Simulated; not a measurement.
# Ge6ZrPd6, a composed functional: a self-consistent calculation at fixed positions

Program: an electronic-structure code (development build), plane waves with its own PAW datasets. The cell is a known structure type with other elements put in, then strained and with its atoms displaced. It was generated, and needn't be a real material.

## Input

Lengths are in Å, energies in eV and positions fractional. Keys for the starting density, mixing and convergence are left out.

```yaml
crystal:
  lattice:
    - [2.618302, 4.539216, 0.001951]
    - [-2.620053, 4.540227, -0.001434]
    - [0.005222, 0.000461, 8.091192]
  atoms:
    - { symbol: Ge, position: [0.355685, 0.331164, 0.982432] }
    - { symbol: Ge, position: [0.654057, 0.671485, 5.8e-05] }
    - { symbol: Ge, position: [0.988796, 0.028018, 0.342498] }
    - { symbol: Ge, position: [0.954812, 0.994534, 0.657997] }
    - { symbol: Zr, position: [0.991782, 0.002098, 0.012445] }
    - { symbol: Pd, position: [0.50043, 0.463583, 0.245342] }
    - { symbol: Pd, position: [0.472336, 0.000253, 0.255823] }
    - { symbol: Pd, position: [0.988433, 0.511746, 0.240869] }
    - { symbol: Pd, position: [0.034611, 0.522987, 0.745047] }
    - { symbol: Pd, position: [0.566996, 0.991035, 0.749367] }
    - { symbol: Pd, position: [0.469397, 0.508886, 0.752866] }
    - { symbol: Ge, position: [0.33378, 0.358642, 0.505849] }
    - { symbol: Ge, position: [0.683003, 0.631033, 0.500652] }
kpoints:
  mp_grid: { grid: [4, 4, 3], shift: [0.0, 0.0, 0.0] }
magnetization:
  spin_polarized: false
scf:
  occupations: { method: fermi_dirac, width: 0.0197 }
  lower_state_search: "off"
hamiltonian:
  pseudopotentials: { kind: paw }
  xc: { exchange: r2scan, correlation: pbe }
basis:
  ecutwfc: 500
```

## Result

- Free energy: -71920.8572 eV per cell, -5532.3736 eV per atom (its zero depends on the PAW datasets)
- Energy extrapolated to zero smearing: -71920.8527 eV per cell
- Valence electrons: 204
- k-points at the start of the run: 26
- Spin: not polarised

Electrons near each atom are the smooth valence density's integral over a sphere (radii in Å: Ge 1.40, Zr 1.40, Pd 1.40). The spheres may overlap, only waves up to 11 Å⁻¹ are summed, and the values aren't ionic charges.

| Atom | Electrons |
|---|---|
| Ge 1 | 13.54 |
| Ge 2 | 13.28 |
| Ge 3 | 13.11 |
| Ge 4 | 13.43 |
| Zr 5 | 9.97 |
| Pd 6 | 17.84 |
| Pd 7 | 17.73 |
| Pd 8 | 17.72 |
| Pd 9 | 18.07 |
| Pd 10 | 18.03 |
| Pd 11 | 18.08 |
| Ge 12 | 13.34 |
| Ge 13 | 13.10 |

Long-wave Fourier components of the smooth valence density, as its integral over the cell times exp(-iG·r), in electrons:

| h k l | d, Å | Re | Im |
|---|---|---|---|
| 0 0 1 | 8.091 | -3.23 | 1.17 |
| 1 1 0 | 4.540 | -15.2 | 16.6 |
| 0 1 0 | 4.538 | -23.7 | -0.65 |
| 1 0 0 | 4.537 | -21.2 | 4.07 |
| 0 0 2 | 4.046 | -41.0 | -1.57 |
| 0 1 -1 | 3.960 | 4.23 | 2.88 |
| 1 1 1 | 3.959 | -20.7 | -0.56 |
| 1 0 1 | 3.959 | -8.93 | -2.52 |
| 1 1 -1 | 3.959 | 12.0 | -0.95 |
| 0 1 1 | 3.956 | -8.37 | -0.33 |
| 1 0 -1 | 3.955 | -4.91 | -0.68 |
| 0 1 -2 | 3.021 | -4.07 | -2.32 |
| 1 0 2 | 3.021 | 3.69 | -2.99 |
| 1 1 2 | 3.021 | 7.92 | -11.0 |

This state isn't known to be the ground state.
